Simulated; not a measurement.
# BaMnO3, a composed functional: a self-consistent calculation at fixed positions

Program: an electronic-structure code (development build), plane waves with its own PAW datasets. The cell is a known structure type with other elements put in, at an estimated volume. It was generated, and needn't be a real material.

## Input

Lengths are in Å, energies in eV and positions fractional. Keys for the starting density, mixing and convergence are left out.

```yaml
crystal:
  lattice:
    - [4.01300388, 0.0, 0.0]
    - [0.0, 4.01300388, 0.0]
    - [0.0, 0.0, 4.01300388]
  atoms:
    - { symbol: Ba, position: [0.0, 0.0, 0.0] }
    - { symbol: Mn, position: [0.5, 0.5, 0.5], spin: 3.15 }
    - { symbol: O, position: [0.5, 0.5, 0.0] }
    - { symbol: O, position: [0.0, 0.5, 0.5] }
    - { symbol: O, position: [0.5, 0.0, 0.5] }
  symmetry: { detect: false, time_reversal: true }
kpoints:
  mp_grid: { grid: [3, 3, 3], shift: [0, 0, 0] }
magnetization:
  spin_polarized: true
scf:
  occupations: { method: fermi_dirac }
hamiltonian:
  pseudopotentials: { kind: paw }
  xc:
    exchange: hjs_pbesol
    correlation: pbesol
    exx: { coeff: 0.325, omega: 0.224 }
basis:
  ecutwfc: 420
```

## Result

The hybrid ran on the mesh above. Its free energy and density were then corrected to a 5×5×5 mesh, by adding the change that a PBEsol run showed between the two meshes.

- Free energy: -11470.4361 eV per cell, -2294.0872 eV per atom (its zero depends on the PAW datasets)
- Valence electrons: 43
- k-points at the start of the run: 14
- Spin: collinear
- Total spin moment of the cell: about 3.0 μB

Electrons near each atom are the smooth valence density's integral over a sphere (radii in Å: Ba 1.40, Mn 1.40, O 0.95). The spheres may overlap, only waves up to 11 Å⁻¹ are summed, and the values aren't ionic charges. The spin moments are the program's own, from other spheres that don't overlap.

| Atom | Electrons | Spin moment, μB |
|---|---|---|
| Ba 1 | 7.40 | 0.00 |
| Mn 2 | 14.77 | 3.20 |
| O 3 | 5.66 | -0.17 |
| O 4 | 5.66 | -0.17 |
| O 5 | 5.65 | -0.20 |

Long-wave Fourier components of the smooth valence density, as the integral over the cell of the density times exp(-iG·r), in electrons:

| h k l | d, Å | Re | Im |
|---|---|---|---|
| 0 0 1 | 4.013 | -11.5 | 0.00 |
| 0 1 0 | 4.013 | -11.5 | 0.00 |
| 1 0 0 | 4.013 | -11.5 | 0.00 |
| 0 1 1 | 2.838 | 8.47 | 0.00 |
| 0 1 -1 | 2.838 | 8.47 | 0.00 |
| 1 0 1 | 2.838 | 8.46 | 0.00 |
| 1 0 -1 | 2.838 | 8.46 | 0.00 |
| 1 1 0 | 2.838 | 8.47 | 0.00 |
| 1 -1 0 | 2.838 | 8.47 | 0.00 |
| 1 1 1 | 2.317 | 4.17 | 0.00 |
| 1 1 -1 | 2.317 | 4.17 | 0.00 |
| 1 -1 1 | 2.317 | 4.17 | 0.00 |
| 1 -1 -1 | 2.317 | 4.17 | 0.00 |
| 0 0 2 | 2.006 | 17.4 | 0.00 |

This state isn't known to be the ground state. The atoms' spin moments are those before the correction to the finer mesh.
